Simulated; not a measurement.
# La2Cu8Si6, RPBE: a self-consistent calculation at fixed positions

Program: an electronic-structure code (development build), plane waves with its own PAW datasets. The cell is a known structure type with other elements put in, then strained and with its atoms displaced. It was generated, and needn't be a real material.

## Input

Lengths are in Å, energies in eV and positions fractional. Keys for the starting density, mixing and convergence are left out.

```yaml
crystal:
  lattice:
    - [5.788489, -0.003383, 0.001027]
    - [-0.003383, 5.783018, -0.002641]
    - [0.001305, -0.003355, 7.358762]
  atoms:
    - { symbol: La, position: [0.254512, 0.247778, 0.021958] }
    - { symbol: La, position: [0.747732, 0.752629, 0.977871] }
    - { symbol: Cu, position: [0.478432, 0.024771, 0.672332] }
    - { symbol: Cu, position: [0.48342, 0.482769, 0.669808] }
    - { symbol: Cu, position: [0.016877, 0.48597, 0.674144] }
    - { symbol: Cu, position: [0.018035, 0.014246, 0.675634] }
    - { symbol: Cu, position: [0.971453, 0.981928, 0.327219] }
    - { symbol: Cu, position: [0.981302, 0.515939, 0.328629] }
    - { symbol: Cu, position: [0.510554, 0.514994, 0.320658] }
    - { symbol: Cu, position: [0.52319, 0.982606, 0.330682] }
    - { symbol: Si, position: [0.759367, 0.247413, 0.848613] }
    - { symbol: Si, position: [0.250742, 0.742415, 0.846555] }
    - { symbol: Si, position: [0.239031, 0.743658, 0.158169] }
    - { symbol: Si, position: [0.748923, 0.252022, 0.154582] }
    - { symbol: Si, position: [0.255628, 0.246034, 0.472126] }
    - { symbol: Si, position: [0.750601, 0.753217, 0.524334] }
kpoints:
  mp_grid: { grid: [3, 3, 3], shift: [0.0, 0.5, 0.5] }
magnetization:
  spin_polarized: false
scf:
  occupations: { method: cold, width: 0.0519 }
  lower_state_search: "off"
hamiltonian:
  pseudopotentials: { kind: paw }
  xc: rpbe
basis:
  ecutwfc: 420
```

## Result

- Free energy: -69400.5179 eV per cell, -4337.5324 eV per atom (its zero depends on the PAW datasets)
- Energy extrapolated to zero smearing: -69400.5178 eV per cell
- Valence electrons: 198
- k-points at the start of the run: 14
- Spin: not polarised

Electrons near each atom are the smooth valence density's integral over a sphere (radii in Å: La 1.40, Cu 1.40, Si 1.40). The spheres may overlap, only waves up to 11 Å⁻¹ are summed, and the values aren't ionic charges.

| Atom | Electrons |
|---|---|
| La 1 | 8.38 |
| La 2 | 8.39 |
| Cu 3 | 18.85 |
| Cu 4 | 18.83 |
| Cu 5 | 18.83 |
| Cu 6 | 18.84 |
| Cu 7 | 18.88 |
| Cu 8 | 18.86 |
| Cu 9 | 18.85 |
| Cu 10 | 18.87 |
| Si 11 | 3.69 |
| Si 12 | 3.68 |
| Si 13 | 3.68 |
| Si 14 | 3.72 |
| Si 15 | 3.61 |
| Si 16 | 3.63 |

Long-wave Fourier components of the smooth valence density, as its integral over the cell times exp(-iG·r), in electrons:

| h k l | d, Å | Re | Im |
|---|---|---|---|
| 0 0 1 | 7.359 | -48.1 | -0.18 |
| 1 0 0 | 5.788 | -0.24 | 0.87 |
| 0 1 0 | 5.783 | -0.03 | -0.43 |
| 1 0 1 | 4.550 | 11.9 | 0.43 |
| 0 1 -1 | 4.549 | -10.4 | -0.49 |
| 1 0 -1 | 4.549 | -11.4 | -1.13 |
| 0 1 1 | 4.545 | 9.68 | 0.71 |
| 1 -1 0 | 4.093 | 9.96 | 0.14 |
| 1 1 0 | 4.089 | -9.69 | 3.59 |
| 0 0 2 | 3.679 | -60.3 | 0.00 |
| 1 -1 1 | 3.579 | 6.68 | -0.41 |
| 1 -1 -1 | 3.576 | 0.40 | 0.47 |
| 1 1 -1 | 3.575 | -3.41 | -1.10 |
| 1 1 1 | 3.574 | -0.31 | -1.91 |

This state isn't known to be the ground state.
